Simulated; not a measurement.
# Mg6Ce6Pt3, PBE: a self-consistent calculation at fixed positions

Program: an electronic-structure code (development build), plane waves with its own PAW datasets. The system is an isolated atom, molecule or cluster in a periodic box.

## Input

Lengths are in Å, energies in eV and positions fractional. Keys for the starting density, mixing and convergence are left out.

```yaml
crystal:
  lattice:
    - [14.008196, 0.0, 0.0]
    - [0.0, 15.026483, 0.0]
    - [0.0, 0.0, 13.542712]
  atoms:
    - { symbol: Mg, position: [0.356099333, 0.390114949, 0.500778017] }
    - { symbol: Ce, position: [0.3729172, 0.495308952, 0.715042568] }
    - { symbol: Ce, position: [0.426693886, 0.25184281, 0.674235378] }
    - { symbol: Mg, position: [0.583069094, 0.409417288, 0.681993847] }
    - { symbol: Mg, position: [0.342154987, 0.588865993, 0.488843976] }
    - { symbol: Ce, position: [0.386676995, 0.74815719, 0.645487604] }
    - { symbol: Ce, position: [0.547795253, 0.680827797, 0.439189495] }
    - { symbol: Mg, position: [0.567146245, 0.615347392, 0.668593804] }
    - { symbol: Pt, position: [0.27014982, 0.474777002, 0.358339687] }
    - { symbol: Mg, position: [0.468070337, 0.48915119, 0.340570063] }
    - { symbol: Pt, position: [0.501602715, 0.49737014, 0.539873037] }
    - { symbol: Ce, position: [0.580888225, 0.330032108, 0.450673673] }
    - { symbol: Ce, position: [0.693438418, 0.5087209, 0.279435302] }
    - { symbol: Mg, position: [0.69089445, 0.518583314, 0.524727114] }
    - { symbol: Pt, position: [0.72985018, 0.521688779, 0.720564698] }
kpoints:
  mp_grid: { grid: [1, 1, 1], shift: [0.0, 0.0, 0.0] }
magnetization:
  spin_polarized: false
scf:
  occupations: { method: gaussian, width: 0.0282 }
  lower_state_search: "off"
hamiltonian:
  pseudopotentials: { kind: paw }
  xc: pbe
basis:
  ecutwfc: 420
```

## Result

- Free energy: -88547.6401 eV per cell, -5903.1760 eV per atom (its zero depends on the PAW datasets)
- Energy extrapolated to zero smearing: -88547.5778 eV per cell
- Valence electrons: 186
- k-points at the start of the run: 1
- Spin: not polarised

Electrons near each atom are the smooth valence density's integral over a sphere (radii in Å: Mg 1.40, Ce 1.40, Pt 1.40). The spheres may overlap, only waves up to 11 Å⁻¹ are summed, and the values aren't ionic charges.

| Atom | Electrons |
|---|---|
| Mg 1 | 9.05 |
| Ce 2 | 9.32 |
| Ce 3 | 9.28 |
| Mg 4 | 9.03 |
| Mg 5 | 9.01 |
| Ce 6 | 9.28 |
| Ce 7 | 9.31 |
| Mg 8 | 9.00 |
| Pt 9 | 16.83 |
| Mg 10 | 8.96 |
| Pt 11 | 17.11 |
| Ce 12 | 9.31 |
| Ce 13 | 9.26 |
| Mg 14 | 8.98 |
| Pt 15 | 16.81 |

Long-wave Fourier components of the smooth valence density, as its integral over the cell times exp(-iG·r), in electrons:

| h k l | d, Å | Re | Im |
|---|---|---|---|
| 0 1 0 | 15.027 | -138 | 0.61 |
| 1 0 0 | 14.008 | -115 | -0.71 |
| 0 0 1 | 13.543 | -113 | 29.3 |
| 1 1 0 | 10.246 | 74.1 | -6.95 |
| 1 -1 0 | 10.246 | 81.5 | -8.24 |
| 0 1 1 | 10.060 | 78.6 | -12.3 |
| 0 1 -1 | 10.060 | 84.4 | 10.5 |
| 1 0 1 | 9.736 | 63.8 | -14.3 |
| 1 0 -1 | 9.736 | 87.9 | 33.8 |
| 1 1 1 | 8.171 | -31.7 | 6.10 |
| 1 1 -1 | 8.171 | -70.3 | -14.9 |
| 1 -1 1 | 8.171 | -29.8 | 2.78 |
| 1 -1 -1 | 8.171 | -74.2 | -15.2 |
| 0 2 0 | 7.513 | 65.6 | 0.68 |

This state isn't known to be the ground state.
